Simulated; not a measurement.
# W, a composed functional: a self-consistent calculation at fixed positions

Program: an electronic-structure code (development build), plane waves with its own PAW datasets. The cell matches entry 9006490 of the Crystallography Open Database, at 1.006 times its volume per atom.

## Input

Lengths are in Å, energies in eV and positions fractional. Keys for the starting density, mixing and convergence are left out.

```yaml
crystal:
  lattice:
    - [-1.59184, 1.59184, 1.59184]
    - [1.59184, -1.59184, 1.59184]
    - [1.59184, 1.59184, -1.59184]
  atoms:
    - { symbol: W, position: [0.0, 0.0, 0.0] }
kpoints:
  mp_grid: { grid: [8, 8, 8], shift: [0.5, 0.5, 0.5] }
magnetization:
  spin_polarized: false
scf:
  occupations: { method: cold, width: 0.0434 }
  lower_state_search: "off"
hamiltonian:
  pseudopotentials: { kind: paw }
  xc: { exchange: r2scan, correlation: pbe }
basis:
  ecutwfc: 500
```

## Result

- Free energy: -10395.1475 eV per cell, -10395.1475 eV per atom (its zero depends on the PAW datasets)
- Energy extrapolated to zero smearing: -10395.1476 eV per cell
- Valence electrons: 14
- k-points at the start of the run: 26
- Spin: not polarised

Electrons near each atom are the smooth valence density's integral over a sphere (radii in Å: W 1.40). The spheres may overlap, only waves up to 11 Å⁻¹ are summed, and the values aren't ionic charges.

| Atom | Electrons |
|---|---|
| W 1 | 12.59 |

Long-wave Fourier components of the smooth valence density, as its integral over the cell times exp(-iG·r), in electrons:

| h k l | d, Å | Re | Im |
|---|---|---|---|
| 0 0 1 | 2.251 | 4.82 | 0.00 |
| 0 1 0 | 2.251 | 4.82 | 0.00 |
| 0 1 -1 | 2.251 | 4.82 | 0.00 |
| 1 0 0 | 2.251 | 4.82 | 0.00 |
| 1 0 -1 | 2.251 | 4.82 | 0.00 |
| 1 -1 0 | 2.251 | 4.82 | 0.00 |
| 1 1 -1 | 1.592 | 2.19 | 0.00 |
| 1 -1 1 | 1.592 | 2.19 | 0.00 |
| 1 -1 -1 | 1.592 | 2.19 | 0.00 |
| 0 1 1 | 1.300 | 1.05 | 0.00 |
| 0 1 -2 | 1.300 | 1.05 | 0.00 |
| 0 2 -1 | 1.300 | 1.05 | 0.00 |
| 1 0 1 | 1.300 | 1.05 | 0.00 |
| 1 0 -2 | 1.300 | 1.05 | 0.00 |

This state isn't known to be the ground state.
